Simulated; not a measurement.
# C4O4, r2SCAN: a self-consistent calculation at fixed positions

Program: an electronic-structure code (development build), plane waves with its own PAW datasets. The cell is strained, with displaced atoms. It was generated, and needn't be a real material.

## Input

Lengths are in Å, energies in eV and positions fractional. Keys for the starting density, mixing and convergence are left out.

```yaml
crystal:
  lattice:
    - [5.73293709, 0.01522458, 0.03147366]
    - [0.01522458, 5.72110589, -0.02004876]
    - [0.03147366, -0.02004876, 5.73218439]
  atoms:
    - { symbol: C, position: [0.95726421, 0.95453018, 0.95227262] }
    - { symbol: C, position: [0.54182642, 0.03079005, 0.46358427] }
    - { symbol: C, position: [0.46837311, 0.53922688, 0.04222141] }
    - { symbol: C, position: [0.03722905, 0.46840014, 0.54363082] }
    - { symbol: O, position: [0.070229, 0.05623328, 0.0650902] }
    - { symbol: O, position: [0.43082063, 0.93092403, 0.5449209] }
    - { symbol: O, position: [0.56694815, 0.4339839, 0.93297009] }
    - { symbol: O, position: [0.92937104, 0.56235091, 0.43778628] }
kpoints:
  mp_grid: { grid: [3, 3, 3], shift: [0.5, 0.0, 0.0] }
magnetization:
  spin_polarized: false
scf:
  occupations: { method: fermi_dirac }
  lower_state_search: "off"
hamiltonian:
  pseudopotentials: { kind: paw }
  xc: r2scan
basis:
  ecutwfc: 500
```

## Result

- Free energy: -3269.7939 eV per cell, -408.7242 eV per atom (its zero depends on the PAW datasets)
- Energy extrapolated to zero smearing: -3269.7939 eV per cell
- Valence electrons: 40
- k-points at the start of the run: 14
- Spin: not polarised

Electrons near each atom are the smooth valence density's integral over a sphere (radii in Å: C 1.06, O 0.95). The spheres may overlap, only waves up to 11 Å⁻¹ are summed, and the values aren't ionic charges.

| Atom | Electrons |
|---|---|
| C 1 | 4.98 |
| C 2 | 5.70 |
| C 3 | 5.36 |
| C 4 | 5.38 |
| O 5 | 6.10 |
| O 6 | 6.35 |
| O 7 | 6.23 |
| O 8 | 6.24 |

Long-wave Fourier components of the smooth valence density, as its integral over the cell times exp(-iG·r), in electrons:

| h k l | d, Å | Re | Im |
|---|---|---|---|
| 1 0 0 | 5.733 | -0.12 | 0.27 |
| 0 0 1 | 5.732 | -0.41 | -0.26 |
| 0 1 0 | 5.721 | 0.00 | 0.72 |
| 1 0 1 | 4.076 | -0.19 | -3.59 |
| 0 1 -1 | 4.064 | -0.36 | -3.96 |
| 1 1 0 | 4.060 | 0.13 | -4.80 |
| 1 -1 0 | 4.039 | -0.09 | -5.10 |
| 0 1 1 | 4.035 | 0.18 | -5.15 |
| 1 0 -1 | 4.031 | 0.40 | 3.58 |
| 1 -1 1 | 3.321 | 23.1 | -0.97 |
| 1 1 1 | 3.318 | 22.3 | 1.65 |
| 1 1 -1 | 3.309 | 23.5 | -0.71 |
| 1 -1 -1 | 3.282 | 22.9 | -0.05 |
| 2 0 0 | 2.866 | 18.0 | -0.04 |

This state isn't known to be the ground state.
